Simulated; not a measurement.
# CsCrP2S7, PBE: a self-consistent calculation at fixed positions

Program: an electronic-structure code (development build), plane waves with its own PAW datasets. The cell is strained, with displaced atoms. It was generated, and needn't be a real material.

## Input

Lengths are in Å, energies in eV and positions fractional. Keys for the starting density, mixing and convergence are left out.

```yaml
crystal:
  lattice:
    - [4.034827, 4.737122, 0.04166]
    - [4.199516, -4.885259, -0.075452]
    - [0.879343, -0.097438, -6.721216]
  atoms:
    - { symbol: Cs, position: [0.896075, 0.113771, 0.995655] }
    - { symbol: Cr, position: [0.482723, 0.522368, 0.497716] }
    - { symbol: P, position: [0.921656, 0.647681, 0.578808] }
    - { symbol: P, position: [0.336097, 0.048692, 0.443968] }
    - { symbol: S, position: [0.675278, 0.634972, 0.75851] }
    - { symbol: S, position: [0.348796, 0.304875, 0.243286] }
    - { symbol: S, position: [0.863653, 0.537842, 0.331527] }
    - { symbol: S, position: [0.468287, 0.178776, 0.657901] }
    - { symbol: S, position: [0.178689, 0.550881, 0.702277] }
    - { symbol: S, position: [0.46978, 0.826781, 0.288919] }
    - { symbol: S, position: [0.992095, 0.971442, 0.503185] }
kpoints:
  mp_grid: { grid: [3, 3, 3], shift: [0.0, 0.5, 0.0] }
magnetization:
  spin_polarized: false
scf:
  occupations: { method: fermi_dirac }
  lower_state_search: "off"
hamiltonian:
  pseudopotentials: { kind: paw }
  xc: pbe
basis:
  ecutwfc: 420
```

## Result

- Free energy: -16878.3243 eV per cell, -1534.3931 eV per atom (its zero depends on the PAW datasets)
- Energy extrapolated to zero smearing: -16878.1746 eV per cell
- Valence electrons: 75
- k-points at the start of the run: 14
- Spin: not polarised

Electrons near each atom are the smooth valence density's integral over a sphere (radii in Å: Cs 1.40, Cr 1.40, P 1.39, S 1.32). The spheres may overlap, only waves up to 11 Å⁻¹ are summed, and the values aren't ionic charges.

| Atom | Electrons |
|---|---|
| Cs 1 | 6.69 |
| Cr 2 | 13.64 |
| P 3 | 6.21 |
| P 4 | 5.71 |
| S 5 | 5.70 |
| S 6 | 5.49 |
| S 7 | 5.57 |
| S 8 | 5.63 |
| S 9 | 5.56 |
| S 10 | 5.43 |
| S 11 | 5.59 |

Long-wave Fourier components of the smooth valence density, as its integral over the cell times exp(-iG·r), in electrons:

| h k l | d, Å | Re | Im |
|---|---|---|---|
| 0 0 1 | 6.716 | -25.6 | 0.32 |
| 0 1 0 | 6.320 | -11.2 | 1.81 |
| 1 0 0 | 6.126 | -10.2 | -0.80 |
| 0 1 1 | 4.903 | 9.87 | -10.9 |
| 1 -1 0 | 4.808 | 15.1 | -2.27 |
| 1 0 1 | 4.729 | 9.33 | 8.55 |
| 0 1 -1 | 4.351 | 13.5 | -3.23 |
| 1 0 -1 | 4.347 | 13.9 | 2.87 |
| 1 1 0 | 4.079 | 4.20 | 0.22 |
| 1 -1 -1 | 3.955 | -9.96 | 8.48 |
| 1 -1 1 | 3.865 | -8.75 | 9.13 |
| 1 1 1 | 3.712 | -8.81 | 0.64 |
| 0 0 2 | 3.358 | 5.01 | -0.40 |
| 1 1 -1 | 3.297 | 0.80 | -2.11 |

This state isn't known to be the ground state.
